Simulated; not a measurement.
# ZnKCl3, r2SCANh: a self-consistent calculation at fixed positions

Program: an electronic-structure code (development build), plane waves with its own PAW datasets. The cell is a known structure type with other elements put in, at an estimated volume. It was generated, and needn't be a real material.

## Input

Lengths are in Å, energies in eV and positions fractional. Keys for the starting density, mixing and convergence are left out.

```yaml
crystal:
  lattice:
    - [5.289398, 0.0, 0.0]
    - [0.0, 5.289398, 0.0]
    - [0.0, 0.0, 5.289398]
  atoms:
    - { symbol: Zn, position: [0.5, 0.5, 0.5] }
    - { symbol: K, position: [0.0, 0.0, 0.0] }
    - { symbol: Cl, position: [0.5, 0.5, 0.0] }
    - { symbol: Cl, position: [0.0, 0.5, 0.5] }
    - { symbol: Cl, position: [0.5, 0.0, 0.5] }
kpoints:
  mp_grid: { grid: [2, 2, 2], shift: [0, 0, 0] }
magnetization:
  spin_polarized: false
scf:
  occupations: { method: fermi_dirac }
hamiltonian:
  pseudopotentials: { kind: paw }
  xc: r2scanh
basis:
  ecutwfc: 500
```

## Result

The hybrid ran on the mesh above. Its free energy and density were then corrected to a 4×4×4 mesh, by adding the change that an r2SCAN run showed between the two meshes.

- Free energy: -8125.7000 eV per cell, -1625.1400 eV per atom (its zero depends on the PAW datasets)
- Valence electrons: 42
- k-points at the start of the run: 4
- Spin: not polarised

Electrons near each atom are the smooth valence density's integral over a sphere (radii in Å: Zn 1.40, K 1.40, Cl 1.28). The spheres may overlap, only waves up to 11 Å⁻¹ are summed, and the values aren't ionic charges.

| Atom | Electrons |
|---|---|
| Zn 1 | 10.64 |
| K 2 | 7.72 |
| Cl 3 | 6.18 |
| Cl 4 | 6.18 |
| Cl 5 | 6.18 |

Long-wave Fourier components of the smooth valence density, as its integral over the cell times exp(-iG·r), in electrons:

| h k l | d, Å | Re | Im |
|---|---|---|---|
| 0 0 1 | 5.289 | -8.87 | 0.00 |
| 0 1 0 | 5.289 | -8.87 | 0.00 |
| 1 0 0 | 5.289 | -8.87 | 0.00 |
| 0 1 1 | 3.740 | 10.5 | 0.00 |
| 0 1 -1 | 3.740 | 10.5 | 0.00 |
| 1 0 1 | 3.740 | 10.5 | 0.00 |
| 1 0 -1 | 3.740 | 10.5 | 0.00 |
| 1 1 0 | 3.740 | 10.5 | 0.00 |
| 1 -1 0 | 3.740 | 10.5 | 0.00 |
| 1 1 1 | 3.054 | 7.54 | 0.00 |
| 1 1 -1 | 3.054 | 7.54 | 0.00 |
| 1 -1 1 | 3.054 | 7.54 | 0.00 |
| 1 -1 -1 | 3.054 | 7.54 | 0.00 |
| 0 0 2 | 2.645 | 20.8 | 0.00 |

This state isn't known to be the ground state.
